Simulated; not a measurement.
# Lu3OGe, LDA +U with spin-orbit coupling: a self-consistent calculation at fixed positions

Program: an electronic-structure code (development build), plane waves with its own PAW datasets. The cell is a known structure type with other elements put in, at an estimated volume. It was generated, and needn't be a real material.

## Input

Lengths are in Å, energies in eV and positions fractional. Keys for the starting density, mixing and convergence are left out.

```yaml
crystal:
  lattice:
    - [4.718142, 0.0, 0.0]
    - [0.0, 4.718142, 0.0]
    - [0.0, 0.0, 4.718142]
  atoms:
    - { symbol: Lu, position: [0.5, 0.5, 0.0] }
    - { symbol: Lu, position: [0.0, 0.5, 0.5] }
    - { symbol: Lu, position: [0.5, 0.0, 0.5] }
    - { symbol: O, position: [0.5, 0.5, 0.5] }
    - { symbol: Ge, position: [0.0, 0.0, 0.0] }
kpoints:
  mp_grid: { grid: [4, 4, 4], shift: [0.5, 0.5, 0.5] }
magnetization:
  noncollinear: true
  spin_orbit: true
scf:
  occupations: { method: cold, width: 0.0108 }
hamiltonian:
  pseudopotentials: { kind: paw_fr }
  xc: lda
  hubbard:
    projectors: all-electron-ortho-atomic
    sites: [{ species: Lu, l: f, u_eff: 1.91 }]
basis:
  ecutwfc: 420
```

## Result

- Free energy: -48302.9731 eV per cell, -9660.5946 eV per atom (its zero depends on the PAW datasets)
- Energy extrapolated to zero smearing: -48302.9727 eV per cell
- Valence electrons: 95
- k-points at the start of the run: 4
- Spin: spinor wavefunctions, with every site's spin moment under 0.01 μB

Electrons near each atom are the smooth valence density's integral over a sphere (radii in Å: Lu 1.40, O 0.95, Ge 1.40). The spheres may overlap, only waves up to 11 Å⁻¹ are summed, and the values aren't ionic charges.

| Atom | Electrons |
|---|---|
| Lu 1 | 23.00 |
| Lu 2 | 23.00 |
| Lu 3 | 23.00 |
| O 4 | 5.67 |
| Ge 5 | 12.75 |

Eigenvalues of the Hubbard occupation matrices (spin and orbital together):

- Lu 1 4f: 1.00 1.00 1.00 1.00 1.00 1.00 1.00 1.00 1.00 1.00 1.00 1.00 1.00 1.00
- Lu 2 4f: 1.00 1.00 1.00 1.00 1.00 1.00 1.00 1.00 1.00 1.00 1.00 1.00 1.00 1.00
- Lu 3 4f: 1.00 1.00 1.00 1.00 1.00 1.00 1.00 1.00 1.00 1.00 1.00 1.00 1.00 1.00

Long-wave Fourier components of the smooth valence density, as its integral over the cell times exp(-iG·r), in electrons:

| h k l | d, Å | Re | Im |
|---|---|---|---|
| 0 0 1 | 4.718 | -14.4 | 0.00 |
| 0 1 0 | 4.718 | -14.4 | 0.00 |
| 1 0 0 | 4.718 | -14.4 | 0.00 |
| 0 1 1 | 3.336 | -3.28 | 0.00 |
| 0 1 -1 | 3.336 | -3.28 | 0.00 |
| 1 0 1 | 3.336 | -3.28 | 0.00 |
| 1 0 -1 | 3.336 | -3.28 | 0.00 |
| 1 1 0 | 3.336 | -3.28 | 0.00 |
| 1 -1 0 | 3.336 | -3.28 | 0.00 |
| 1 1 1 | 2.724 | 53.4 | 0.00 |
| 1 1 -1 | 2.724 | 53.4 | 0.00 |
| 1 -1 1 | 2.724 | 53.4 | 0.00 |
| 1 -1 -1 | 2.724 | 53.4 | 0.00 |
| 0 0 2 | 2.359 | 55.6 | 0.00 |

This state isn't known to be the ground state.
